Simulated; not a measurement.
# Ge2Th2O8, PBE: a self-consistent calculation at fixed positions

Program: an electronic-structure code (development build), plane waves with its own PAW datasets. The cell is strained, with displaced atoms. It was generated, and needn't be a real material.

## Input

Lengths are in Å, energies in eV and positions fractional. Keys for the starting density, mixing and convergence are left out.

```yaml
crystal:
  lattice:
    - [-3.729225, 3.744296, 3.344801]
    - [3.746287, -3.734518, 3.352856]
    - [3.718274, 3.723568, -3.33399]
  atoms:
    - { symbol: Ge, position: [0.502998, 0.528142, 0.012441] }
    - { symbol: Ge, position: [0.255671, 0.753236, 0.514085] }
    - { symbol: Th, position: [0.999968, 0.994592, 0.991113] }
    - { symbol: Th, position: [0.761873, 0.248211, 0.488314] }
    - { symbol: O, position: [0.514709, 0.332747, 0.184404] }
    - { symbol: O, position: [0.067731, 0.428907, 0.350445] }
    - { symbol: O, position: [0.130057, 0.332968, 0.818333] }
    - { symbol: O, position: [0.047191, 0.750632, 0.688677] }
    - { symbol: O, position: [0.257948, 0.907482, 0.288621] }
    - { symbol: O, position: [0.685111, 0.484009, 0.838048] }
    - { symbol: O, position: [0.623224, 0.942467, 0.686284] }
    - { symbol: O, position: [0.681993, 0.84702, 0.164138] }
kpoints:
  mp_grid: { grid: [4, 4, 4], shift: [0.0, 0.0, 0.0] }
magnetization:
  spin_polarized: false
scf:
  occupations: { method: cold, width: 0.225 }
  lower_state_search: "off"
hamiltonian:
  pseudopotentials: { kind: paw }
  xc: pbe
basis:
  ecutwfc: 420
```

## Result

- Free energy: -39608.0276 eV per cell, -3300.6690 eV per atom (its zero depends on the PAW datasets)
- Energy extrapolated to zero smearing: -39608.0276 eV per cell
- Valence electrons: 100
- k-points at the start of the run: 36
- Spin: not polarised

Electrons near each atom are the smooth valence density's integral over a sphere (radii in Å: Ge 1.40, Th 1.40, O 0.95). The spheres may overlap, only waves up to 11 Å⁻¹ are summed, and the values aren't ionic charges.

| Atom | Electrons |
|---|---|
| Ge 1 | 14.86 |
| Ge 2 | 14.48 |
| Th 3 | 8.44 |
| Th 4 | 8.48 |
| O 5 | 5.68 |
| O 6 | 5.88 |
| O 7 | 5.70 |
| O 8 | 5.71 |
| O 9 | 5.65 |
| O 10 | 5.67 |
| O 11 | 5.70 |
| O 12 | 5.91 |

Long-wave Fourier components of the smooth valence density, as its integral over the cell times exp(-iG·r), in electrons:

| h k l | d, Å | Re | Im |
|---|---|---|---|
| 1 -1 0 | 5.287 | -2.52 | 1.51 |
| 0 0 1 | 5.272 | 1.52 | 0.33 |
| 0 1 0 | 4.998 | -6.78 | 8.93 |
| 1 0 0 | 4.993 | -4.17 | -2.87 |
| 0 1 -1 | 4.979 | -5.06 | -4.13 |
| 1 0 -1 | 4.973 | -6.98 | 2.64 |
| 1 -1 1 | 3.734 | 38.0 | -0.87 |
| 1 -1 -1 | 3.732 | 40.5 | -0.37 |
| 1 1 -1 | 3.349 | 2.60 | -1.09 |
| 1 -2 0 | 2.995 | -11.4 | 9.47 |
| 0 1 1 | 2.992 | -10.9 | -8.58 |
| 2 -1 0 | 2.992 | -13.0 | 13.1 |
| 1 0 1 | 2.991 | -13.7 | 16.2 |
| 1 -2 1 | 2.991 | -12.4 | -15.9 |

This state isn't known to be the ground state.
